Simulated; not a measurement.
# Ca2Al4, PBE: a self-consistent calculation at fixed positions

Program: an electronic-structure code (development build), plane waves with its own PAW datasets. The cell is disordered. It was generated, and needn't be a real material.

## Input

Lengths are in Å, energies in eV and positions fractional. Keys for the starting density, mixing and convergence are left out.

```yaml
crystal:
  lattice:
    - [5.708059, 0.085112, -0.744481]
    - [-0.463504, 6.175213, -0.138707]
    - [0.119695, -0.677296, 4.1249]
  atoms:
    - { symbol: Ca, position: [0.767854, 0.209663, 0.408069] }
    - { symbol: Ca, position: [0.262962, 0.001028, 0.450732] }
    - { symbol: Al, position: [0.900073, 0.892459, 0.851251] }
    - { symbol: Al, position: [0.302826, 0.657416, 0.811868] }
    - { symbol: Al, position: [0.918695, 0.518564, 0.021533] }
    - { symbol: Al, position: [0.338603, 0.421706, 0.237849] }
kpoints:
  mp_grid: { grid: [3, 3, 5], shift: [0.0, 0.0, 0.5] }
magnetization:
  spin_polarized: false
scf:
  occupations: { method: fermi_dirac }
  lower_state_search: "off"
hamiltonian:
  pseudopotentials: { kind: paw }
  xc: pbe
basis:
  ecutwfc: 420
```

## Result

- Free energy: -5781.6103 eV per cell, -963.6017 eV per atom (its zero depends on the PAW datasets)
- Energy extrapolated to zero smearing: -5781.5505 eV per cell
- Valence electrons: 32
- k-points at the start of the run: 23
- Spin: not polarised

Electrons near each atom are the smooth valence density's integral over a sphere (radii in Å: Ca 1.40, Al 1.40). The spheres may overlap, only waves up to 11 Å⁻¹ are summed, and the values aren't ionic charges.

| Atom | Electrons |
|---|---|
| Ca 1 | 8.59 |
| Ca 2 | 8.57 |
| Al 3 | 2.00 |
| Al 4 | 2.10 |
| Al 5 | 2.04 |
| Al 6 | 2.11 |

Long-wave Fourier components of the smooth valence density, as the integral over the cell of the density times exp(-iG·r), in electrons:

| h k l | d, Å | Re | Im |
|---|---|---|---|
| 0 1 0 | 6.068 | 7.03 | -5.85 |
| 1 0 0 | 5.710 | 1.90 | -1.47 |
| 1 -1 0 | 4.329 | -6.60 | -3.70 |
| 0 0 1 | 4.082 | -9.83 | -5.21 |
| 1 1 0 | 4.007 | 6.76 | -3.62 |
| 0 1 -1 | 3.737 | -3.08 | 7.77 |
| 1 0 -1 | 3.516 | -0.22 | 0.64 |
| 1 1 -1 | 3.212 | -3.36 | 7.36 |
| 1 0 1 | 3.155 | 1.80 | 1.21 |
| 0 1 1 | 3.120 | -11.2 | 3.21 |
| 1 -1 1 | 3.048 | 3.79 | 6.19 |
| 0 2 0 | 3.034 | 1.32 | -2.39 |
| 1 -1 -1 | 2.897 | 5.10 | 0.82 |
| 2 0 0 | 2.855 | -10.8 | 3.35 |

This state isn't known to be the ground state.
